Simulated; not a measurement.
# Mo4Mg2Tl2, r2SCAN +U: a self-consistent calculation at fixed positions

Program: an electronic-structure code (development build), plane waves with its own PAW datasets. The cell is a known structure type with other elements put in, at an estimated volume. It was generated, and needn't be a real material.

## Input

Lengths are in Å, energies in eV and positions fractional. Keys for the starting density, mixing and convergence are left out.

```yaml
crystal:
  lattice:
    - [2.28814955, 3.96319073, 0.0]
    - [-2.28814955, 3.96319073, 0.0]
    - [0.0, 0.0, 8.87894528]
  atoms:
    - { symbol: Mo, position: [0.3333, 0.3334, 0.08837] }
    - { symbol: Mo, position: [0.6666, 0.6667, 0.58837] }
    - { symbol: Mo, position: [0.3333, 0.3334, 0.41163] }
    - { symbol: Mo, position: [0.6667, 0.6667, 0.91163] }
    - { symbol: Mg, position: [0.6667, 0.6666, 0.25] }
    - { symbol: Mg, position: [0.3334, 0.3333, 0.75] }
    - { symbol: Tl, position: [0.0, 0.0, 0.0] }
    - { symbol: Tl, position: [0.0, 0.0, 0.5] }
kpoints:
  mp_grid: { grid: [5, 5, 2], shift: [0.0, 0.0, 0.5] }
magnetization:
  spin_polarized: false
scf:
  occupations: { method: cold, width: 0.213 }
  lower_state_search: "off"
hamiltonian:
  pseudopotentials: { kind: paw }
  xc: r2scan
  hubbard: { projectors: atomic, sites: [{ species: Mo, l: d, u_eff: 1.42 }] }
basis:
  ecutwfc: 500
```

## Result

- Free energy: -46627.6582 eV per cell, -5828.4573 eV per atom (its zero depends on the PAW datasets)
- Energy extrapolated to zero smearing: -46627.6397 eV per cell
- Valence electrons: 102
- k-points at the start of the run: 25
- Spin: not polarised

Electrons near each atom are the smooth valence density's integral over a sphere (radii in Å: Mo 1.40, Mg 1.40, Tl 1.40). The spheres may overlap, only waves up to 11 Å⁻¹ are summed, and the values aren't ionic charges.

| Atom | Electrons |
|---|---|
| Mo 1 | 12.54 |
| Mo 2 | 12.54 |
| Mo 3 | 12.54 |
| Mo 4 | 12.54 |
| Mg 5 | 9.01 |
| Mg 6 | 9.01 |
| Tl 7 | 11.64 |
| Tl 8 | 11.63 |

Eigenvalues of the Hubbard occupation matrices (for one spin):

- Mo 1 4d: 0.61 0.61 0.72 0.73 0.73
- Mo 2 4d: 0.61 0.61 0.72 0.73 0.73
- Mo 3 4d: 0.61 0.61 0.72 0.73 0.73
- Mo 4 4d: 0.61 0.61 0.72 0.73 0.73

Long-wave Fourier components of the smooth valence density, as its integral over the cell times exp(-iG·r), in electrons:

| h k l | d, Å | Re | Im |
|---|---|---|---|
| 0 0 2 | 4.439 | 21.1 | 0.00 |
| 0 1 0 | 3.963 | -9.89 | 0.00 |
| 1 0 0 | 3.963 | -9.88 | 0.00 |
| 1 1 0 | 3.963 | -9.88 | 0.00 |
| 0 1 1 | 3.619 | -3.43 | 0.01 |
| 0 1 -1 | 3.619 | 3.43 | -0.01 |
| 1 0 1 | 3.619 | -3.42 | 0.00 |
| 1 0 -1 | 3.619 | 3.43 | 0.01 |
| 1 1 1 | 3.619 | 3.42 | 0.00 |
| 1 1 -1 | 3.619 | -3.43 | 0.01 |
| 0 1 2 | 2.957 | 13.9 | 0.00 |
| 0 1 -2 | 2.957 | 13.9 | 0.00 |
| 1 0 2 | 2.957 | 13.9 | 0.00 |
| 1 0 -2 | 2.957 | 13.9 | -0.01 |

This state isn't known to be the ground state.
